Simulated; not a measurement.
# HgYb, PBE: a self-consistent calculation at fixed positions

Program: an electronic-structure code (development build), plane waves with its own PAW datasets. The cell matches entry 1523868 of the Crystallography Open Database, at 1.024 times its volume per atom.

## Input

Lengths are in Å, energies in eV and positions fractional. Keys for the starting density, mixing and convergence are left out.

```yaml
crystal:
  lattice:
    - [3.760397, 0.0, 0.0]
    - [0.0, 3.760397, 0.0]
    - [0.0, 0.0, 3.760397]
  atoms:
    - { symbol: Hg, position: [0.0, 0.0, 0.0] }
    - { symbol: Yb, position: [0.5, 0.5, 0.5] }
kpoints:
  mp_grid: { grid: [5, 5, 5], shift: [0.5, 0.5, 0.5] }
magnetization:
  spin_polarized: false
scf:
  occupations: { method: fermi_dirac }
  lower_state_search: "off"
hamiltonian:
  pseudopotentials: { kind: paw }
  xc: pbe
basis:
  ecutwfc: 420
```

## Result

- Free energy: -27609.5974 eV per cell, -13804.7987 eV per atom (its zero depends on the PAW datasets)
- Energy extrapolated to zero smearing: -27609.5418 eV per cell
- Valence electrons: 44
- k-points at the start of the run: 10
- Spin: not polarised

Electrons near each atom are the smooth valence density's integral over a sphere (radii in Å: Hg 1.40, Yb 1.40). The spheres may overlap, only waves up to 11 Å⁻¹ are summed, and the values aren't ionic charges.

| Atom | Electrons |
|---|---|
| Hg 1 | 18.64 |
| Yb 2 | 22.00 |

Long-wave Fourier components of the smooth valence density, as its integral over the cell times exp(-iG·r), in electrons:

| h k l | d, Å | Re | Im |
|---|---|---|---|
| 0 0 1 | 3.760 | -3.74 | 0.00 |
| 0 1 0 | 3.760 | -3.74 | 0.00 |
| 1 0 0 | 3.760 | -3.74 | 0.00 |
| 0 1 1 | 2.659 | 26.4 | 0.00 |
| 0 1 -1 | 2.659 | 26.4 | 0.00 |
| 1 0 1 | 2.659 | 26.4 | 0.00 |
| 1 0 -1 | 2.659 | 26.4 | 0.00 |
| 1 1 0 | 2.659 | 26.4 | 0.00 |
| 1 -1 0 | 2.659 | 26.4 | 0.00 |
| 1 1 1 | 2.171 | -4.33 | 0.00 |
| 1 1 -1 | 2.171 | -4.33 | 0.00 |
| 1 -1 1 | 2.171 | -4.33 | 0.00 |
| 1 -1 -1 | 2.171 | -4.33 | 0.00 |
| 0 0 2 | 1.880 | 18.1 | 0.00 |

This state isn't known to be the ground state.
